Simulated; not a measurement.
# Ag8S4, a composed functional: a self-consistent calculation at fixed positions

Program: an electronic-structure code (development build), plane waves with its own PAW datasets. The cell is a known structure type with other elements put in, at an estimated volume. It was generated, and needn't be a real material.

## Input

Lengths are in Å, energies in eV and positions fractional. Keys for the starting density, mixing and convergence are left out.

```yaml
crystal:
  lattice:
    - [6.942249, 0.0, 0.0]
    - [0.0, 7.730022, 0.0]
    - [0.0, 0.0, 4.263821]
  atoms:
    - { symbol: Ag, position: [0.393, 0.0, 0.0] }
    - { symbol: Ag, position: [0.607, 0.0, 0.5] }
    - { symbol: Ag, position: [0.378, 0.5, 0.0] }
    - { symbol: Ag, position: [0.622, 0.5, 0.5] }
    - { symbol: Ag, position: [0.121, 0.225, 0.022] }
    - { symbol: Ag, position: [0.879, 0.775, 0.522] }
    - { symbol: Ag, position: [0.121, 0.775, 0.978] }
    - { symbol: Ag, position: [0.879, 0.225, 0.478] }
    - { symbol: S, position: [0.298, 0.275, 0.522] }
    - { symbol: S, position: [0.702, 0.725, 0.022] }
    - { symbol: S, position: [0.298, 0.725, 0.478] }
    - { symbol: S, position: [0.702, 0.275, 0.978] }
kpoints:
  mp_grid: { grid: [3, 3, 4], shift: [0.0, 0.5, 0.5] }
magnetization:
  spin_polarized: false
scf:
  occupations: { method: fermi_dirac }
  lower_state_search: "off"
hamiltonian:
  pseudopotentials: { kind: paw }
  xc: { exchange: b88, correlation: pbe }
total_charge: 1
basis:
  ecutwfc: 420
```

## Result

- Free energy: -64501.3749 eV per cell, -5375.1146 eV per atom (its zero depends on the PAW datasets)
- Energy extrapolated to zero smearing: -64501.3037 eV per cell
- Valence electrons: 175
- k-points at the start of the run: 8
- Spin: not polarised

Electrons near each atom are the smooth valence density's integral over a sphere (radii in Å: Ag 1.40, S 1.32). The spheres may overlap, only waves up to 11 Å⁻¹ are summed, and the values aren't ionic charges.

| Atom | Electrons |
|---|---|
| Ag 1 | 18.07 |
| Ag 2 | 18.07 |
| Ag 3 | 18.01 |
| Ag 4 | 18.01 |
| Ag 5 | 18.15 |
| Ag 6 | 18.15 |
| Ag 7 | 18.15 |
| Ag 8 | 18.15 |
| S 9 | 5.18 |
| S 10 | 5.18 |
| S 11 | 5.18 |
| S 12 | 5.18 |

Long-wave Fourier components of the smooth valence density, as its integral over the cell times exp(-iG·r), in electrons:

| h k l | d, Å | Re | Im |
|---|---|---|---|
| 0 1 0 | 7.730 | 7.78 | 0.00 |
| 1 0 0 | 6.942 | -8.00 | 0.00 |
| 1 1 0 | 5.165 | 6.16 | 0.00 |
| 1 -1 0 | 5.165 | 6.16 | 0.00 |
| 0 2 0 | 3.865 | -10.8 | 0.00 |
| 0 1 1 | 3.733 | -5.95 | 0.00 |
| 0 1 -1 | 3.733 | 5.95 | 0.00 |
| 1 0 1 | 3.633 | 0.00 | -63.2 |
| 1 0 -1 | 3.633 | 0.00 | -63.2 |
| 2 0 0 | 3.471 | -0.62 | 0.00 |
| 1 2 0 | 3.377 | -74.9 | 0.00 |
| 1 -2 0 | 3.377 | -74.9 | 0.00 |
| 1 1 1 | 3.288 | -5.77 | -5.61 |
| 1 1 -1 | 3.288 | 5.77 | -5.61 |

This state isn't known to be the ground state.
